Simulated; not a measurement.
# Lu6Al2Fe, r2SCAN: a self-consistent calculation at fixed positions

Program: an electronic-structure code (development build), plane waves with its own PAW datasets. The cell is a known structure type with other elements put in, then strained and with its atoms displaced. It was generated, and needn't be a real material.

## Input

Lengths are in Å, energies in eV and positions fractional. Keys for the starting density, mixing and convergence are left out.

```yaml
crystal:
  lattice:
    - [8.474521, 0.136852, -0.068685]
    - [-4.118743, 7.412952, 0.030557]
    - [-0.029139, -0.001854, 3.615627]
  atoms:
    - { symbol: Lu, position: [0.235107, 0.993049, 0.440943] }
    - { symbol: Lu, position: [0.721458, 0.737594, 0.448453] }
    - { symbol: Lu, position: [0.045411, 0.305869, 0.404018] }
    - { symbol: Al, position: [0.280385, 0.621898, 0.474724] }
    - { symbol: Al, position: [0.644141, 0.347225, 0.496994] }
    - { symbol: Fe, position: [0.960027, 0.938234, 0.005494] }
    - { symbol: Lu, position: [0.592979, 0.015114, 0.967735] }
    - { symbol: Lu, position: [0.36564, 0.393868, 0.036839] }
    - { symbol: Lu, position: [0.997163, 0.627464, 0.897189] }
kpoints:
  mp_grid: { grid: [3, 3, 5], shift: [0.0, 0.5, 0.5] }
magnetization:
  spin_polarized: false
scf:
  occupations: { method: fermi_dirac, width: 0.0798 }
  lower_state_search: "off"
hamiltonian:
  pseudopotentials: { kind: paw }
  xc: r2scan
basis:
  ecutwfc: 500
```

## Result

- Free energy: -94027.3768 eV per cell, -10447.4863 eV per atom (its zero depends on the PAW datasets)
- Energy extrapolated to zero smearing: -94027.2872 eV per cell
- Valence electrons: 172
- k-points at the start of the run: 23
- Spin: not polarised

Electrons near each atom are the smooth valence density's integral over a sphere (radii in Å: Lu 1.40, Al 1.40, Fe 1.40). The spheres may overlap, only waves up to 11 Å⁻¹ are summed, and the values aren't ionic charges.

| Atom | Electrons |
|---|---|
| Lu 1 | 22.87 |
| Lu 2 | 22.94 |
| Lu 3 | 22.96 |
| Al 4 | 2.19 |
| Al 5 | 1.93 |
| Fe 6 | 15.62 |
| Lu 7 | 22.68 |
| Lu 8 | 22.92 |
| Lu 9 | 22.86 |

Long-wave Fourier components of the smooth valence density, as its integral over the cell times exp(-iG·r), in electrons:

| h k l | d, Å | Re | Im |
|---|---|---|---|
| 0 1 0 | 7.479 | 13.0 | 7.90 |
| 1 0 0 | 7.474 | 21.5 | -7.68 |
| 1 -1 0 | 7.272 | 22.2 | -1.99 |
| 1 1 0 | 4.358 | -44.7 | 15.0 |
| 1 -2 0 | 4.238 | -41.0 | -17.9 |
| 2 -1 0 | 4.235 | -19.6 | -11.1 |
| 0 2 0 | 3.739 | 17.1 | 16.0 |
| 2 0 0 | 3.737 | 13.7 | -13.1 |
| 2 -2 0 | 3.636 | 19.0 | 5.43 |
| 0 0 1 | 3.615 | 11.4 | -13.4 |
| 1 0 -1 | 3.273 | -3.34 | 3.36 |
| 0 1 -1 | 3.256 | 8.83 | 2.31 |
| 1 -1 -1 | 3.255 | -23.5 | 19.8 |
| 0 1 1 | 3.254 | -17.7 | -4.80 |

This state isn't known to be the ground state.
